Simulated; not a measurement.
# Ti2In2Au4Se8, RPBE: a self-consistent calculation at fixed positions

Program: an electronic-structure code (development build), plane waves with its own PAW datasets. The cell is a stack of two films. It was generated, and needn't be a real material.

## Input

Lengths are in Å, energies in eV and positions fractional. Keys for the starting density, mixing and convergence are left out.

```yaml
crystal:
  lattice:
    - [4.249887, 0.010073, -0.019158]
    - [2.133667, 3.740617, 0.006433]
    - [-0.09372, 0.090447, 20.778735]
  atoms:
    - { symbol: Ti, position: [0.812737, 0.287928, 0.1213] }
    - { symbol: Ti, position: [0.144147, 0.643451, 0.324846] }
    - { symbol: In, position: [0.151275, 0.600656, 0.024175] }
    - { symbol: In, position: [0.517452, 0.918058, 0.227311] }
    - { symbol: Au, position: [0.485631, 0.948671, 0.065475] }
    - { symbol: Au, position: [0.836787, 0.284854, 0.273456] }
    - { symbol: Au, position: [0.154102, 0.591683, 0.173376] }
    - { symbol: Au, position: [0.488737, 0.932243, 0.37406] }
    - { symbol: Se, position: [0.791762, 0.526592, 0.463204] }
    - { symbol: Se, position: [0.055702, 0.888045, 0.592667] }
    - { symbol: Se, position: [0.367573, 0.226732, 0.729992] }
    - { symbol: Se, position: [0.751066, 0.511964, 0.871187] }
    - { symbol: Se, position: [0.414544, 0.189896, 0.523501] }
    - { symbol: Se, position: [0.733434, 0.551792, 0.666994] }
    - { symbol: Se, position: [0.09032, 0.870278, 0.804271] }
    - { symbol: Se, position: [0.364422, 0.246541, 0.936744] }
kpoints:
  mp_grid: { grid: [5, 5, 1], shift: [0.0, 0.0, 0.5] }
magnetization:
  spin_polarized: false
scf:
  occupations: { method: fermi_dirac }
  lower_state_search: "off"
hamiltonian:
  pseudopotentials: { kind: paw }
  xc: rpbe
basis:
  ecutwfc: 420
```

## Result

- Free energy: -112671.3498 eV per cell, -7041.9594 eV per atom (its zero depends on the PAW datasets)
- Energy extrapolated to zero smearing: -112671.1735 eV per cell
- Valence electrons: 254
- k-points at the start of the run: 13
- Spin: not polarised

Electrons near each atom are the smooth valence density's integral over a sphere (radii in Å: Ti 1.40, In 1.40, Au 1.40, Se 1.40). The spheres may overlap, only waves up to 11 Å⁻¹ are summed, and the values aren't ionic charges.

| Atom | Electrons |
|---|---|
| Ti 1 | 10.88 |
| Ti 2 | 10.89 |
| In 3 | 11.87 |
| In 4 | 11.81 |
| Au 5 | 18.14 |
| Au 6 | 18.14 |
| Au 7 | 18.10 |
| Au 8 | 17.99 |
| Se 9 | 14.96 |
| Se 10 | 14.72 |
| Se 11 | 14.75 |
| Se 12 | 14.77 |
| Se 13 | 14.76 |
| Se 14 | 14.73 |
| Se 15 | 14.74 |
| Se 16 | 15.12 |

Long-wave Fourier components of the smooth valence density, as its integral over the cell times exp(-iG·r), in electrons:

| h k l | d, Å | Re | Im |
|---|---|---|---|
| 0 0 1 | 20.777 | 4.27 | -20.1 |
| 0 0 2 | 10.389 | -11.8 | -6.93 |
| 0 0 3 | 6.926 | -2.64 | 1.78 |
| 0 0 4 | 5.194 | -0.34 | -9.94 |
| 0 0 5 | 4.155 | -13.8 | -5.05 |
| 0 1 0 | 3.735 | -7.17 | 0.16 |
| 1 1 0 | 3.701 | -28.9 | -5.10 |
| 1 0 0 | 3.686 | -10.7 | -5.83 |
| 0 1 1 | 3.682 | -0.55 | -5.06 |
| 0 1 -1 | 3.671 | -13.5 | -1.08 |
| 1 1 -1 | 3.646 | 2.24 | 6.82 |
| 1 1 1 | 3.642 | -1.44 | 19.1 |
| 1 0 -1 | 3.637 | -6.11 | -18.4 |
| 1 0 1 | 3.622 | 3.82 | -10.9 |

This state isn't known to be the ground state.
